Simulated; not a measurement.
# Y4Sc2Si4C2, a composed functional: a self-consistent calculation at fixed positions

Program: an electronic-structure code (development build), plane waves with its own PAW datasets. The cell is a known structure type with other elements put in, at an estimated volume. It was generated, and needn't be a real material.

## Input

Lengths are in Å, energies in eV and positions fractional. Keys for the starting density, mixing and convergence are left out.

```yaml
crystal:
  lattice:
    - [7.019245, 0.0, 0.0]
    - [0.0, 7.019245, 0.0]
    - [0.0, 0.0, 4.236484]
  atoms:
    - { symbol: "Y", position: [0.17653, 0.67653, 0.5] }
    - { symbol: "Y", position: [0.32347, 0.17653, 0.5] }
    - { symbol: "Y", position: [0.82347, 0.32347, 0.5] }
    - { symbol: "Y", position: [0.67653, 0.82347, 0.5] }
    - { symbol: Sc, position: [0.0, 0.0, 0.0] }
    - { symbol: Sc, position: [0.5, 0.5, 0.0] }
    - { symbol: Si, position: [0.62546, 0.12546, 0.0] }
    - { symbol: Si, position: [0.87454, 0.62546, 0.0] }
    - { symbol: Si, position: [0.37454, 0.87454, 0.0] }
    - { symbol: Si, position: [0.12546, 0.37454, 0.0] }
    - { symbol: C, position: [0.0, 0.0, 0.5] }
    - { symbol: C, position: [0.5, 0.5, 0.5] }
kpoints:
  mp_grid: { grid: [3, 3, 4], shift: [0.0, 0.0, 0.5] }
magnetization:
  spin_polarized: false
scf:
  occupations: { method: gaussian, width: 0.0174 }
  lower_state_search: "off"
hamiltonian:
  pseudopotentials: { kind: paw }
  xc: { exchange: r2scan, correlation: pbe }
basis:
  ecutwfc: 500
```

## Result

- Free energy: -22786.9533 eV per cell, -1898.9128 eV per atom (its zero depends on the PAW datasets)
- Energy extrapolated to zero smearing: -22786.9522 eV per cell
- Valence electrons: 90
- k-points at the start of the run: 6
- Spin: not polarised

Electrons near each atom are the smooth valence density's integral over a sphere (radii in Å: Y 1.40, Sc 1.40, Si 1.40, C 1.06). The spheres may overlap, only waves up to 11 Å⁻¹ are summed, and the values aren't ionic charges.

| Atom | Electrons |
|---|---|
| Y 1 | 8.96 |
| Y 2 | 8.96 |
| Y 3 | 8.96 |
| Y 4 | 8.96 |
| Sc 5 | 9.97 |
| Sc 6 | 9.97 |
| Si 7 | 3.52 |
| Si 8 | 3.52 |
| Si 9 | 3.52 |
| Si 10 | 3.52 |
| C 11 | 3.76 |
| C 12 | 3.76 |

Long-wave Fourier components of the smooth valence density, as its integral over the cell times exp(-iG·r), in electrons:

| h k l | d, Å | Re | Im |
|---|---|---|---|
| 1 1 0 | 4.963 | 12.8 | 0.00 |
| 1 -1 0 | 4.963 | 12.8 | 0.00 |
| 0 0 1 | 4.237 | -10.8 | 0.00 |
| 0 2 0 | 3.510 | 5.10 | 0.00 |
| 2 0 0 | 3.510 | 5.10 | 0.00 |
| 1 1 1 | 3.222 | 9.93 | 0.00 |
| 1 1 -1 | 3.222 | 9.93 | 0.00 |
| 1 -1 1 | 3.222 | 9.93 | 0.00 |
| 1 -1 -1 | 3.222 | 9.93 | 0.00 |
| 1 2 0 | 3.139 | -12.0 | 0.00 |
| 1 -2 0 | 3.139 | 12.0 | 0.00 |
| 2 1 0 | 3.139 | 12.0 | 0.00 |
| 2 -1 0 | 3.139 | -12.0 | 0.00 |
| 0 2 1 | 2.703 | 18.3 | 0.00 |

This state isn't known to be the ground state.
